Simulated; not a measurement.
# O12Ge4Cu4, r2SCAN: a self-consistent calculation at fixed positions

Program: an electronic-structure code (development build), plane waves with its own PAW datasets. The cell is a slab in vacuum. It was generated, and needn't be a real material.

## Input

Lengths are in Å, energies in eV and positions fractional. Keys for the starting density, mixing and convergence are left out.

```yaml
crystal:
  lattice:
    - [2.908266, 0.0, 0.0]
    - [0.016812, 4.800645, 0.0]
    - [0.0, 0.0, 29.64394]
  atoms:
    - { symbol: O, position: [0.967082, 0.857684, 0.263945] }
    - { symbol: O, position: [0.930564, 0.852526, 0.553974] }
    - { symbol: O, position: [0.980358, 0.122086, 0.120288] }
    - { symbol: O, position: [0.958827, 0.098979, 0.410688] }
    - { symbol: O, position: [0.485983, 0.270462, 0.217395] }
    - { symbol: O, position: [0.419065, 0.268812, 0.505436] }
    - { symbol: O, position: [0.487293, 0.715177, 0.168192] }
    - { symbol: O, position: [0.433021, 0.691235, 0.460268] }
    - { symbol: O, position: [0.490981, 0.277766, 0.024466] }
    - { symbol: O, position: [0.458304, 0.267467, 0.313091] }
    - { symbol: O, position: [0.486318, 0.717603, 0.074105] }
    - { symbol: O, position: [0.4757, 0.694662, 0.362265] }
    - { symbol: Ge, position: [0.46093, 0.053892, 0.26511] }
    - { symbol: Ge, position: [0.44346, 0.046979, 0.554204] }
    - { symbol: Ge, position: [0.496592, 0.917225, 0.121731] }
    - { symbol: Ge, position: [0.44078, 0.910571, 0.409555] }
    - { symbol: Cu, position: [0.971881, 0.496385, 0.193382], spin: 1.0 }
    - { symbol: Cu, position: [0.948724, 0.478449, 0.482323], spin: -1.0 }
    - { symbol: Cu, position: [0.989751, 0.503118, 0.047955], spin: 1.0 }
    - { symbol: Cu, position: [0.968886, 0.486546, 0.338112], spin: -1.0 }
kpoints:
  mp_grid: { grid: [6, 4, 1], shift: [0.5, 0.5, 0.0] }
magnetization:
  spin_polarized: true
scf:
  occupations: { method: fermi_dirac }
hamiltonian:
  pseudopotentials: { kind: paw }
  xc: r2scan
basis:
  ecutwfc: 500
```

## Result

- Free energy: -50550.6727 eV per cell, -2527.5336 eV per atom (its zero depends on the PAW datasets)
- Energy extrapolated to zero smearing: -50550.6521 eV per cell
- Valence electrons: 204
- k-points at the start of the run: 12
- Spin: collinear

Electrons near each atom are the smooth valence density's integral over a sphere (radii in Å: O 0.95, Ge 1.40, Cu 1.40). The spheres may overlap, only waves up to 11 Å⁻¹ are summed, and the values aren't ionic charges. The spin moments are the program's own, from other spheres that don't overlap.

| Atom | Electrons | Spin moment, μB |
|---|---|---|
| O 1 | 5.87 | 0.00 |
| O 2 | 5.86 | 0.19 |
| O 3 | 5.83 | 0.01 |
| O 4 | 5.90 | -0.01 |
| O 5 | 5.80 | 0.12 |
| O 6 | 5.79 | -0.01 |
| O 7 | 5.87 | 0.12 |
| O 8 | 5.78 | -0.12 |
| O 9 | 5.43 | 0.01 |
| O 10 | 5.81 | -0.12 |
| O 11 | 5.82 | -0.01 |
| O 12 | 5.83 | -0.12 |
| Ge 13 | 15.09 | 0.00 |
| Ge 14 | 14.39 | 0.07 |
| Ge 15 | 15.36 | 0.00 |
| Ge 16 | 15.06 | 0.00 |
| Cu 17 | 18.94 | 0.70 |
| Cu 18 | 19.32 | -0.65 |
| Cu 19 | 18.90 | 0.00 |
| Cu 20 | 19.08 | -0.70 |

Long-wave Fourier components of the smooth valence density, as the integral over the cell of the density times exp(-iG·r), in electrons:

| h k l | d, Å | Re | Im |
|---|---|---|---|
| 0 0 1 | 29.644 | -29.6 | -105 |
| 0 0 2 | 14.822 | 23.1 | -14.0 |
| 0 0 3 | 9.881 | -21.3 | -19.6 |
| 0 0 4 | 7.411 | 13.0 | -21.0 |
| 0 0 5 | 5.929 | -8.01 | -2.41 |
| 0 0 6 | 4.941 | 7.77 | -25.2 |
| 0 1 0 | 4.801 | -19.0 | 1.74 |
| 0 1 1 | 4.739 | -9.13 | 16.2 |
| 0 1 -1 | 4.739 | -14.4 | -13.4 |
| 0 1 2 | 4.567 | -5.38 | -3.42 |
| 0 1 -2 | 4.567 | -10.4 | 9.05 |
| 0 1 3 | 4.318 | 11.2 | 10.8 |
| 0 1 -3 | 4.318 | -24.6 | -20.8 |
| 0 0 7 | 4.235 | -11.5 | -16.7 |

This state isn't known to be the ground state.
